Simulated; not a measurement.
# F6NaMnCs2, PBE +U: a self-consistent calculation at fixed positions

Program: an electronic-structure code (development build), plane waves with its own PAW datasets. The cell matches entry 1535062 of the Crystallography Open Database, at 0.980 times its volume per atom.

## Input

Lengths are in Å, energies in eV and positions fractional. Keys for the starting density, mixing and convergence are left out.

```yaml
crystal:
  lattice:
    - [0.0, 4.351789, 4.351789]
    - [4.351789, 0.0, 4.351789]
    - [4.351789, 4.351789, 0.0]
  atoms:
    - { symbol: F, position: [0.785, 0.215, 0.215] }
    - { symbol: F, position: [0.215, 0.785, 0.215] }
    - { symbol: F, position: [0.215, 0.785, 0.785] }
    - { symbol: F, position: [0.785, 0.215, 0.785] }
    - { symbol: F, position: [0.215, 0.215, 0.785] }
    - { symbol: F, position: [0.785, 0.785, 0.215] }
    - { symbol: Na, position: [0.5, 0.5, 0.5] }
    - { symbol: Mn, position: [0.0, 0.0, 0.0] }
    - { symbol: Cs, position: [0.25, 0.25, 0.25] }
    - { symbol: Cs, position: [0.75, 0.75, 0.75] }
kpoints:
  mp_grid: { grid: [4, 4, 4], shift: [0.0, 0.0, 0.0] }
magnetization:
  spin_polarized: true
scf:
  occupations: { method: cold, width: 0.1441 }
hamiltonian:
  pseudopotentials: { kind: paw }
  xc: pbe
  hubbard:
    projectors: all-electron-ortho-atomic
    sites: [{ species: Mn, l: d, u_eff: 5.95 }]
    double_counting: amf
basis:
  ecutwfc: 420
```

## Result

- Free energy: -21590.7232 eV per cell, -2159.0723 eV per atom (its zero depends on the PAW datasets)
- Energy extrapolated to zero smearing: -21590.7232 eV per cell
- Valence electrons: 84
- k-points at the start of the run: 36 (the crystal's symmetry wasn't imposed)
- Spin: collinear, with every site's spin moment under 0.01 μB

Electrons near each atom are the smooth valence density's integral over a sphere (radii in Å: F 0.96, Na 1.40, Mn 1.40, Cs 1.40). The spheres may overlap, only waves up to 11 Å⁻¹ are summed, and the values aren't ionic charges.

| Atom | Electrons |
|---|---|
| F 1 | 6.74 |
| F 2 | 6.75 |
| F 3 | 6.74 |
| F 4 | 6.75 |
| F 5 | 6.74 |
| F 6 | 6.74 |
| Na 7 | 8.20 |
| Mn 8 | 15.80 |
| Cs 9 | 6.72 |
| Cs 10 | 6.72 |

Eigenvalues of the Hubbard occupation matrices (spin up; spin down):

- Mn 8 3d: 0.08 0.20 0.22 1.00 1.00; 0.08 0.20 0.22 1.00 1.00

Long-wave Fourier components of the smooth valence density, as its integral over the cell times exp(-iG·r), in electrons:

| h k l | d, Å | Re | Im |
|---|---|---|---|
| 0 0 1 | 5.025 | 13.4 | 0.00 |
| 0 1 0 | 5.025 | 13.4 | 0.00 |
| 1 0 0 | 5.025 | 13.4 | 0.00 |
| 1 1 1 | 5.025 | 13.4 | 0.00 |
| 0 1 1 | 4.352 | 23.0 | 0.00 |
| 1 0 1 | 4.352 | 23.1 | 0.00 |
| 1 1 0 | 4.352 | 23.0 | 0.00 |
| 0 1 -1 | 3.077 | 14.2 | 0.00 |
| 1 0 -1 | 3.077 | 14.2 | 0.00 |
| 1 1 2 | 3.077 | 14.2 | 0.00 |
| 1 -1 0 | 3.077 | 14.2 | 0.00 |
| 1 2 1 | 3.077 | 14.2 | 0.00 |
| 2 1 1 | 3.077 | 14.2 | 0.00 |
| 0 1 2 | 2.624 | 1.23 | 0.00 |

This state isn't known to be the ground state.
